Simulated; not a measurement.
# Ba2H2Br2, a composed functional: a self-consistent calculation at fixed positions

Program: an electronic-structure code (development build), plane waves with its own PAW datasets. The cell matches entry 9009158 of the Crystallography Open Database, at 1.024 times its volume per atom.

## Input

Lengths are in Å, energies in eV and positions fractional. Keys for the starting density, mixing and convergence are left out.

```yaml
crystal:
  lattice:
    - [4.600033, 0.0, 0.0]
    - [0.0, 4.600033, 0.0]
    - [0.0, 0.0, 7.486644]
  atoms:
    - { symbol: Ba, position: [0.0, 0.5, 0.175] }
    - { symbol: Ba, position: [0.5, 0.0, 0.825] }
    - { symbol: H, position: [0.0, 0.0, 0.0] }
    - { symbol: H, position: [0.5, 0.5, 0.0] }
    - { symbol: Br, position: [0.0, 0.5, 0.67] }
    - { symbol: Br, position: [0.5, 0.0, 0.33] }
kpoints:
  mp_grid: { grid: [4, 4, 3], shift: [0.0, 0.0, 0.0] }
magnetization:
  spin_polarized: false
scf:
  occupations: { method: fermi_dirac }
  lower_state_search: "off"
hamiltonian:
  pseudopotentials: { kind: paw }
  xc:
    exchange: { pbe: { weight: 1.0, kappa: 0.911, mu: 0.2083 } }
    correlation: pbe
basis:
  ecutwfc: 420
```

## Result

- Free energy: -17478.2839 eV per cell, -2913.0473 eV per atom (its zero depends on the PAW datasets)
- Energy extrapolated to zero smearing: -17478.2839 eV per cell
- Valence electrons: 36
- k-points at the start of the run: 12
- Spin: not polarised

Electrons near each atom are the smooth valence density's integral over a sphere (radii in Å: Ba 1.40, H 0.66, Br 1.40). The spheres may overlap, only waves up to 11 Å⁻¹ are summed, and the values aren't ionic charges.

| Atom | Electrons |
|---|---|
| Ba 1 | 7.34 |
| Ba 2 | 7.34 |
| H 3 | 0.65 |
| H 4 | 0.65 |
| Br 5 | 6.09 |
| Br 6 | 6.09 |

Long-wave Fourier components of the smooth valence density, as its integral over the cell times exp(-iG·r), in electrons:

| h k l | d, Å | Re | Im |
|---|---|---|---|
| 0 0 1 | 7.487 | 3.48 | 0.00 |
| 0 1 1 | 3.919 | 0.00 | 1.54 |
| 0 1 -1 | 3.919 | 0.00 | -1.54 |
| 1 0 1 | 3.919 | 0.00 | -1.54 |
| 1 0 -1 | 3.919 | 0.00 | 1.54 |
| 0 0 2 | 3.743 | -8.06 | 0.00 |
| 1 1 0 | 3.253 | -12.7 | 0.00 |
| 1 -1 0 | 3.253 | -12.7 | 0.00 |
| 1 1 1 | 2.983 | 1.32 | 0.00 |
| 1 1 -1 | 2.983 | 1.32 | 0.00 |
| 1 -1 1 | 2.983 | 1.32 | 0.00 |
| 1 -1 -1 | 2.983 | 1.32 | 0.00 |
| 0 1 2 | 2.904 | 0.00 | 9.80 |
| 0 1 -2 | 2.904 | 0.00 | -9.80 |

This state isn't known to be the ground state.
